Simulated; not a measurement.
# K2CaC2O6, PBE: a self-consistent calculation at fixed positions

Program: an electronic-structure code (development build), plane waves with its own PAW datasets. The cell is a slab in vacuum. It was generated, and needn't be a real material.

## Input

Lengths are in Å, energies in eV and positions fractional. Keys for the starting density, mixing and convergence are left out.

```yaml
crystal:
  lattice:
    - [5.392103, 0.0, 0.0]
    - [-2.548624, 6.296903, 0.0]
    - [0.0, 0.0, 15.653233]
  atoms:
    - { symbol: K, position: [0.493635, 0.492586, 0.213211] }
    - { symbol: K, position: [0.884486, 0.285696, 0.084533] }
    - { symbol: Ca, position: [0.203661, 0.900804, 0.154155] }
    - { symbol: C, position: [0.631185, 0.745292, 0.038544] }
    - { symbol: C, position: [0.775829, 0.050936, 0.270435] }
    - { symbol: O, position: [0.417742, 0.728254, 0.072809] }
    - { symbol: O, position: [0.827983, 0.719629, 0.058391] }
    - { symbol: O, position: [0.094119, 0.630989, 0.24789] }
    - { symbol: O, position: [0.991556, 0.087852, 0.233491] }
    - { symbol: O, position: [0.363745, 0.225936, 0.059607] }
    - { symbol: O, position: [0.576343, 0.079903, 0.239584] }
kpoints:
  mp_grid: { grid: [4, 3, 1], shift: [0.0, 0.5, 0.0] }
magnetization:
  spin_polarized: false
scf:
  occupations: { method: fermi_dirac }
  lower_state_search: "off"
hamiltonian:
  pseudopotentials: { kind: paw }
  xc: pbe
basis:
  ecutwfc: 420
```

## Result

- Free energy: -8795.4146 eV per cell, -799.5831 eV per atom (its zero depends on the PAW datasets)
- Energy extrapolated to zero smearing: -8795.2387 eV per cell
- Valence electrons: 72
- k-points at the start of the run: 7
- Spin: not polarised

Electrons near each atom are the smooth valence density's integral over a sphere (radii in Å: K 1.40, Ca 1.40, C 1.06, O 0.95). The spheres may overlap, only waves up to 11 Å⁻¹ are summed, and the values aren't ionic charges.

| Atom | Electrons |
|---|---|
| K 1 | 7.83 |
| K 2 | 7.83 |
| Ca 3 | 8.58 |
| C 4 | 5.63 |
| C 5 | 5.26 |
| O 6 | 5.93 |
| O 7 | 6.01 |
| O 8 | 5.40 |
| O 9 | 5.94 |
| O 10 | 5.39 |
| O 11 | 5.90 |

Long-wave Fourier components of the smooth valence density, as its integral over the cell times exp(-iG·r), in electrons:

| h k l | d, Å | Re | Im |
|---|---|---|---|
| 0 0 1 | 15.653 | 35.7 | -50.4 |
| 0 0 2 | 7.827 | -11.9 | -34.0 |
| 0 1 0 | 6.297 | 5.43 | 3.30 |
| 0 1 1 | 5.842 | 0.70 | -1.87 |
| 0 1 -1 | 5.842 | -0.61 | 9.56 |
| 0 0 3 | 5.218 | -5.69 | -1.69 |
| 1 0 0 | 4.998 | -1.67 | -0.56 |
| 1 -1 0 | 4.914 | -0.09 | 0.53 |
| 0 1 2 | 4.906 | -2.74 | 2.02 |
| 0 1 -2 | 4.906 | -8.35 | 4.53 |
| 1 0 1 | 4.761 | -4.92 | -0.91 |
| 1 0 -1 | 4.761 | -1.01 | 0.11 |
| 1 -1 1 | 4.689 | 3.64 | 1.12 |
| 1 -1 -1 | 4.689 | 2.67 | -4.25 |

This state isn't known to be the ground state.
